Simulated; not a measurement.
# O6Co4Rb4, PBE +U: a self-consistent calculation at fixed positions

Program: an electronic-structure code (development build), plane waves with its own PAW datasets. The cell is a known structure type with other elements put in, at an estimated volume. It was generated, and needn't be a real material.

## Input

Lengths are in Å, energies in eV and positions fractional. Keys for the starting density, mixing and convergence are left out.

```yaml
crystal:
  lattice:
    - [2.8088259, 4.86502963, 0.0]
    - [-2.8088259, 4.86502963, 0.0]
    - [0.0, -6.48669959, 9.29260845]
  atoms:
    - { symbol: O, position: [0.0, 0.0, 0.25] }
    - { symbol: O, position: [0.0, 0.0, 0.75] }
    - { symbol: O, position: [0.5, 0.0, 0.25] }
    - { symbol: O, position: [0.5, 0.0, 0.75] }
    - { symbol: O, position: [0.0, 0.5, 0.25] }
    - { symbol: O, position: [0.0, 0.5, 0.75] }
    - { symbol: Co, position: [0.2351, 0.2351, 0.35265], spin: 3.0 }
    - { symbol: Co, position: [0.2351, 0.2351, 0.85265], spin: 3.0 }
    - { symbol: Co, position: [0.7649, 0.7649, 0.14735], spin: -3.0 }
    - { symbol: Co, position: [0.7649, 0.7649, 0.64735], spin: -3.0 }
    - { symbol: Rb, position: [0.0, 0.0, 0.0] }
    - { symbol: Rb, position: [0.0, 0.0, 0.5] }
    - { symbol: Rb, position: [0.5, 0.5, 0.25] }
    - { symbol: Rb, position: [0.5, 0.5, 0.75] }
kpoints:
  mp_grid: { grid: [4, 4, 2], shift: [0.0, 0.0, 0.0] }
magnetization:
  spin_polarized: true
scf:
  occupations: { method: methfessel_paxton, width: 0.2487 }
hamiltonian:
  pseudopotentials: { kind: paw }
  xc: pbe
  hubbard:
    projectors: all-electron-ortho-atomic
    sites: [{ species: Co, l: d, u_eff: 6.1 }]
basis:
  ecutwfc: 420
```

## Result

- Free energy: -36963.6394 eV per cell, -2640.2600 eV per atom (its zero depends on the PAW datasets)
- Energy extrapolated to zero smearing: -36963.6541 eV per cell
- Valence electrons: 140
- k-points at the start of the run: 20 (the crystal's symmetry wasn't imposed)
- Spin: collinear
- Total spin moment of the cell: about 0.0 μB

Electrons near each atom are the smooth valence density's integral over a sphere (radii in Å: O 0.95, Co 1.39, Rb 1.40). The spheres may overlap, only waves up to 11 Å⁻¹ are summed, and the values aren't ionic charges. The spin moments are the program's own, from other spheres that don't overlap.

| Atom | Electrons | Spin moment, μB |
|---|---|---|
| O 1 | 5.68 | 0.00 |
| O 2 | 5.68 | 0.00 |
| O 3 | 5.68 | 0.00 |
| O 4 | 5.68 | 0.00 |
| O 5 | 5.67 | 0.00 |
| O 6 | 5.67 | 0.00 |
| Co 7 | 16.84 | 2.29 |
| Co 8 | 16.84 | 2.29 |
| Co 9 | 16.84 | -2.29 |
| Co 10 | 16.84 | -2.29 |
| Rb 11 | 7.53 | 0.00 |
| Rb 12 | 7.53 | 0.00 |
| Rb 13 | 7.55 | 0.00 |
| Rb 14 | 7.55 | 0.00 |

Long-wave Fourier components of the smooth valence density, as its integral over the cell times exp(-iG·r), in electrons:

| h k l | d, Å | Re | Im |
|---|---|---|---|
| 0 0 2 | 4.646 | -49.8 | 0.00 |
| 0 1 0 | 4.593 | 16.6 | 0.00 |
| 1 0 0 | 4.593 | 16.6 | 0.00 |
| 1 1 -2 | 4.593 | 16.6 | 0.00 |
| 1 1 0 | 3.989 | -42.5 | 0.00 |
| 0 1 -2 | 3.989 | -42.6 | 0.00 |
| 1 0 -2 | 3.989 | -42.5 | 0.00 |
| 0 1 2 | 2.833 | 51.7 | 0.00 |
| 1 0 2 | 2.833 | 51.6 | 0.00 |
| 1 1 -4 | 2.833 | 51.6 | 0.00 |
| 1 2 -2 | 2.809 | 54.7 | 0.00 |
| 2 1 -2 | 2.809 | 54.5 | 0.00 |
| 1 -1 0 | 2.809 | 54.7 | 0.00 |
| 1 1 2 | 2.419 | 27.3 | 0.00 |

This state isn't known to be the ground state.
